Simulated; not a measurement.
# YBaFe2O5, PBE: a self-consistent calculation at fixed positions

Program: an electronic-structure code (development build), plane waves with its own PAW datasets. The cell is disordered. It was generated, and needn't be a real material.

## Input

Lengths are in Å, energies in eV and positions fractional. Keys for the starting density, mixing and convergence are left out.

```yaml
crystal:
  lattice:
    - [5.021526, -0.515358, 0.046869]
    - [0.061032, 4.587279, -0.8063]
    - [0.586921, 0.8445, 5.327736]
  atoms:
    - { symbol: "Y", position: [0.016505, 0.141163, 0.569917] }
    - { symbol: Ba, position: [0.58354, 0.967619, 0.16958] }
    - { symbol: Fe, position: [0.043279, 0.63678, 0.270011], spin: 4.0 }
    - { symbol: Fe, position: [0.311914, 0.499568, 0.884205], spin: -4.0 }
    - { symbol: O, position: [0.176031, 0.070396, 0.961134] }
    - { symbol: O, position: [0.315286, 0.756221, 0.571839] }
    - { symbol: O, position: [0.482185, 0.04831, 0.706908] }
    - { symbol: O, position: [0.504698, 0.371219, 0.509093] }
    - { symbol: O, position: [0.982961, 0.772548, 0.895559] }
kpoints:
  mp_grid: { grid: [4, 4, 4], shift: [0.0, 0.5, 0.0] }
magnetization:
  spin_polarized: true
scf:
  occupations: { method: gaussian, width: 0.0388 }
hamiltonian:
  pseudopotentials: { kind: paw }
  xc: pbe
basis:
  ecutwfc: 420
```

## Result

- Free energy: -21585.2774 eV per cell, -2398.3642 eV per atom (its zero depends on the PAW datasets)
- Energy extrapolated to zero smearing: -21585.2760 eV per cell
- Valence electrons: 83
- k-points at the start of the run: 32
- Spin: collinear
- Total spin moment of the cell: about -5.0 μB

Electrons near each atom are the smooth valence density's integral over a sphere (radii in Å: Y 1.40, Ba 1.40, Fe 1.40, O 0.95). The spheres may overlap, only waves up to 11 Å⁻¹ are summed, and the values aren't ionic charges. The spin moments are the program's own, from other spheres that don't overlap.

| Atom | Electrons | Spin moment, μB |
|---|---|---|
| Y 1 | 8.88 | 0.05 |
| Ba 2 | 7.55 | 0.01 |
| Fe 3 | 15.41 | -2.41 |
| Fe 4 | 15.48 | -2.77 |
| O 5 | 5.57 | 0.05 |
| O 6 | 5.54 | 0.02 |
| O 7 | 5.49 | 0.14 |
| O 8 | 5.44 | 0.16 |
| O 9 | 5.55 | -0.04 |

Long-wave Fourier components of the smooth valence density, as the integral over the cell of the density times exp(-iG·r), in electrons:

| h k l | d, Å | Re | Im |
|---|---|---|---|
| 0 0 1 | 5.398 | 2.37 | 5.36 |
| 1 0 0 | 5.003 | 5.32 | -23.8 |
| 0 1 0 | 4.639 | -4.68 | 8.52 |
| 1 0 1 | 3.867 | 11.1 | -17.5 |
| 1 -1 0 | 3.562 | -5.20 | 0.61 |
| 0 1 -1 | 3.530 | -12.1 | 1.46 |
| 0 1 1 | 3.508 | 6.28 | 8.24 |
| 1 0 -1 | 3.499 | -8.25 | 4.87 |
| 1 1 0 | 3.262 | 1.84 | 20.5 |
| 1 -1 1 | 3.083 | -2.57 | 15.4 |
| 1 -1 -1 | 2.874 | 14.0 | -8.96 |
| 1 1 1 | 2.870 | -1.45 | 17.3 |
| 1 1 -1 | 2.720 | -8.90 | -0.54 |
| 0 0 2 | 2.699 | 0.05 | 7.42 |

This state isn't known to be the ground state.
